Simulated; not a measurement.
# Ti2Mn4O8, PBE +U: a self-consistent calculation at fixed positions

Program: an electronic-structure code (development build), plane waves with its own PAW datasets. The cell matches entry 9005232 of the Crystallography Open Database, at 1.014 times its volume per atom.

## Input

Lengths are in Å, energies in eV and positions fractional. Keys for the starting density, mixing and convergence are left out.

```yaml
crystal:
  lattice:
    - [0.0, 4.35895435, 4.35895435]
    - [4.35895435, 0.0, 4.35895435]
    - [4.35895435, 4.35895435, 0.0]
  atoms:
    - { symbol: Ti, position: [0.125, 0.125, 0.125] }
    - { symbol: Ti, position: [0.875, 0.875, 0.875] }
    - { symbol: Mn, position: [0.5, 0.5, 0.5] }
    - { symbol: Mn, position: [0.0, 0.5, 0.5] }
    - { symbol: Mn, position: [0.5, 0.5, 0.0] }
    - { symbol: Mn, position: [0.5, 0.0, 0.5] }
    - { symbol: O, position: [0.2611, 0.2611, 0.2611] }
    - { symbol: O, position: [0.2833, 0.7389, 0.7389] }
    - { symbol: O, position: [0.2611, 0.2611, 0.7167] }
    - { symbol: O, position: [0.7389, 0.2833, 0.7389] }
    - { symbol: O, position: [0.7167, 0.2611, 0.2611] }
    - { symbol: O, position: [0.7389, 0.7389, 0.7389] }
    - { symbol: O, position: [0.2611, 0.7167, 0.2611] }
    - { symbol: O, position: [0.7389, 0.7389, 0.2833] }
kpoints:
  mp_grid: { grid: [4, 4, 4], shift: [0.0, 0.0, 0.0] }
magnetization:
  spin_polarized: true
scf:
  occupations: { method: fermi_dirac, width: 0.0807 }
hamiltonian:
  pseudopotentials: { kind: paw }
  xc: pbe
  hubbard:
    projectors: all-electron-ortho-atomic
    sites: [{ species: Ti, l: d, u_eff: 4.01 }]
basis:
  ecutwfc: 420
```

## Result

- Free energy: -25135.1517 eV per cell, -1795.3680 eV per atom (its zero depends on the PAW datasets)
- Energy extrapolated to zero smearing: -25135.0790 eV per cell
- Valence electrons: 132
- k-points at the start of the run: 36 (the crystal's symmetry wasn't imposed)
- Spin: collinear
- Total spin moment of the cell: about 20.0 μB

Electrons near each atom are the smooth valence density's integral over a sphere (radii in Å: Ti 1.40, Mn 1.40, O 0.95). The spheres may overlap, only waves up to 11 Å⁻¹ are summed, and the values aren't ionic charges. The spin moments are the program's own, from other spheres that don't overlap.

| Atom | Electrons | Spin moment, μB |
|---|---|---|
| Ti 1 | 10.96 | 0.92 |
| Ti 2 | 10.96 | 0.92 |
| Mn 3 | 14.54 | 3.71 |
| Mn 4 | 14.54 | 3.71 |
| Mn 5 | 14.54 | 3.71 |
| Mn 6 | 14.54 | 3.71 |
| O 7 | 5.71 | 0.05 |
| O 8 | 5.71 | 0.05 |
| O 9 | 5.71 | 0.05 |
| O 10 | 5.71 | 0.05 |
| O 11 | 5.71 | 0.05 |
| O 12 | 5.71 | 0.05 |
| O 13 | 5.71 | 0.05 |
| O 14 | 5.71 | 0.05 |

Long-wave Fourier components of the smooth valence density, as its integral over the cell times exp(-iG·r), in electrons:

| h k l | d, Å | Re | Im |
|---|---|---|---|
| 0 0 1 | 5.033 | -16.6 | 0.00 |
| 0 1 0 | 5.033 | -16.6 | 0.00 |
| 1 0 0 | 5.033 | -16.6 | 0.00 |
| 1 1 1 | 5.033 | 16.6 | 0.00 |
| 0 1 -1 | 3.082 | 15.3 | 0.00 |
| 1 0 -1 | 3.082 | 15.4 | 0.00 |
| 1 1 2 | 3.082 | -15.4 | 0.00 |
| 1 -1 0 | 3.082 | 15.4 | 0.00 |
| 1 2 1 | 3.082 | -15.4 | 0.00 |
| 2 1 1 | 3.082 | -15.3 | 0.00 |
| 0 1 2 | 2.628 | -27.2 | 0.00 |
| 0 2 1 | 2.628 | -27.2 | 0.00 |
| 1 0 2 | 2.628 | -27.0 | 0.00 |
| 1 -1 1 | 2.628 | 27.0 | 0.00 |

This state isn't known to be the ground state.
